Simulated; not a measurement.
# SrCd2Sb2, a composed functional: a self-consistent calculation at fixed positions

Program: an electronic-structure code (development build), plane waves with its own PAW datasets. The cell is strained, with displaced atoms. It was generated, and needn't be a real material.

## Input

Lengths are in Å, energies in eV and positions fractional. Keys for the starting density, mixing and convergence are left out.

```yaml
crystal:
  lattice:
    - [2.264645, 4.184716, -0.077323]
    - [-2.285809, 4.196935, -0.039038]
    - [-0.063594, -0.111593, 7.933973]
  atoms:
    - { symbol: Sr, position: [0.982463, 0.063171, 0.990473] }
    - { symbol: Cd, position: [0.323289, 0.324299, 0.608997] }
    - { symbol: Cd, position: [0.647584, 0.670283, 0.352961] }
    - { symbol: Sb, position: [0.262045, 0.423315, 0.273902] }
    - { symbol: Sb, position: [0.714694, 0.524043, 0.69122] }
kpoints:
  mp_grid: { grid: [5, 5, 3], shift: [0.5, 0.5, 0.5] }
magnetization:
  spin_polarized: false
scf:
  occupations: { method: fermi_dirac }
  lower_state_search: "off"
hamiltonian:
  pseudopotentials: { kind: paw }
  xc: { exchange: r2scan, correlation: pbe }
basis:
  ecutwfc: 500
```

## Result

- Free energy: -33089.4711 eV per cell, -6617.8942 eV per atom (its zero depends on the PAW datasets)
- Energy extrapolated to zero smearing: -33089.4706 eV per cell
- Valence electrons: 80
- k-points at the start of the run: 38
- Spin: not polarised

Electrons near each atom are the smooth valence density's integral over a sphere (radii in Å: Sr 1.40, Cd 1.40, Sb 1.40). The spheres may overlap, only waves up to 11 Å⁻¹ are summed, and the values aren't ionic charges.

| Atom | Electrons |
|---|---|
| Sr 1 | 7.98 |
| Cd 2 | 18.89 |
| Cd 3 | 18.85 |
| Sb 4 | 13.34 |
| Sb 5 | 13.38 |

Long-wave Fourier components of the smooth valence density, as its integral over the cell times exp(-iG·r), in electrons:

| h k l | d, Å | Re | Im |
|---|---|---|---|
| 0 0 1 | 7.931 | -24.2 | -3.34 |
| 1 1 0 | 4.189 | -13.9 | -4.48 |
| 0 1 0 | 4.008 | -29.6 | -6.04 |
| 1 0 0 | 3.989 | -13.6 | -1.06 |
| 0 0 2 | 3.965 | -13.7 | -3.70 |
| 1 1 -1 | 3.748 | 15.9 | -4.78 |
| 1 1 1 | 3.662 | 17.1 | 3.97 |
| 1 0 -1 | 3.604 | 18.5 | -0.26 |
| 0 1 1 | 3.579 | 32.4 | 1.73 |
| 0 1 -1 | 3.575 | 6.57 | -0.85 |
| 1 0 1 | 3.525 | 15.3 | 3.59 |
| 1 1 -2 | 2.921 | -6.92 | 1.36 |
| 1 0 -2 | 2.852 | 20.7 | -2.48 |
| 1 1 2 | 2.841 | 20.5 | 4.48 |

This state isn't known to be the ground state.
